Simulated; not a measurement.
# Be4Se4, r2SCAN: a self-consistent calculation at fixed positions

Program: an electronic-structure code (development build), plane waves with its own PAW datasets. The cell is strained, with displaced atoms. It was generated, and needn't be a real material.

## Input

Lengths are in Å, energies in eV and positions fractional. Keys for the starting density, mixing and convergence are left out.

```yaml
crystal:
  lattice:
    - [-2.493556, 0.080587, 2.411925]
    - [2.623847, -5.047091, 2.381042]
    - [2.500485, 5.084902, 2.580026]
  atoms:
    - { symbol: Be, position: [0.972585, 0.006871, 0.00471] }
    - { symbol: Be, position: [0.015055, 0.492813, 0.507791] }
    - { symbol: Be, position: [0.515645, 0.002312, 0.509528] }
    - { symbol: Be, position: [0.490907, 0.491306, 0.998837] }
    - { symbol: Se, position: [0.00069, 0.124257, 0.367274] }
    - { symbol: Se, position: [0.997523, 0.638336, 0.880389] }
    - { symbol: Se, position: [0.507789, 0.124988, 0.875124] }
    - { symbol: Se, position: [0.483397, 0.637067, 0.394966] }
kpoints:
  mp_grid: { grid: [5, 3, 3], shift: [0.0, 0.5, 0.5] }
magnetization:
  spin_polarized: false
scf:
  occupations: { method: cold, width: 0.0528 }
  lower_state_search: "off"
hamiltonian:
  pseudopotentials: { kind: paw }
  xc: r2scan
basis:
  ecutwfc: 500
```

## Result

- Free energy: -22292.5628 eV per cell, -2786.5704 eV per atom (its zero depends on the PAW datasets)
- Energy extrapolated to zero smearing: -22292.5628 eV per cell
- Valence electrons: 72
- k-points at the start of the run: 23
- Spin: not polarised

Electrons near each atom are the smooth valence density's integral over a sphere (radii in Å: Be 1.31, Se 1.40). The spheres may overlap, only waves up to 11 Å⁻¹ are summed, and the values aren't ionic charges.

| Atom | Electrons |
|---|---|
| Be 1 | 2.51 |
| Be 2 | 2.44 |
| Be 3 | 2.43 |
| Be 4 | 2.23 |
| Se 5 | 15.43 |
| Se 6 | 15.40 |
| Se 7 | 15.46 |
| Se 8 | 15.41 |

Long-wave Fourier components of the smooth valence density, as the integral over the cell of the density times exp(-iG·r), in electrons:

| h k l | d, Å | Re | Im |
|---|---|---|---|
| 0 0 1 | 5.861 | -0.36 | 0.61 |
| 0 1 0 | 5.796 | 1.69 | 1.41 |
| 0 1 -1 | 5.062 | 2.00 | -0.03 |
| 0 1 1 | 3.564 | -0.12 | -1.71 |
| 1 0 0 | 3.465 | 0.08 | -0.42 |
| 0 1 -2 | 3.064 | -2.03 | 1.84 |
| 1 -1 0 | 3.046 | -1.07 | 1.11 |
| 0 2 -1 | 3.036 | -0.47 | 0.51 |
| 1 0 -1 | 2.983 | 2.75 | 3.21 |
| 1 0 1 | 2.982 | 0.27 | -0.20 |
| 0 0 2 | 2.930 | 4.52 | 42.7 |
| 1 -1 1 | 2.922 | 3.29 | -43.2 |
| 1 1 0 | 2.906 | 1.14 | 1.29 |
| 0 2 0 | 2.898 | -1.24 | -42.6 |

This state isn't known to be the ground state.
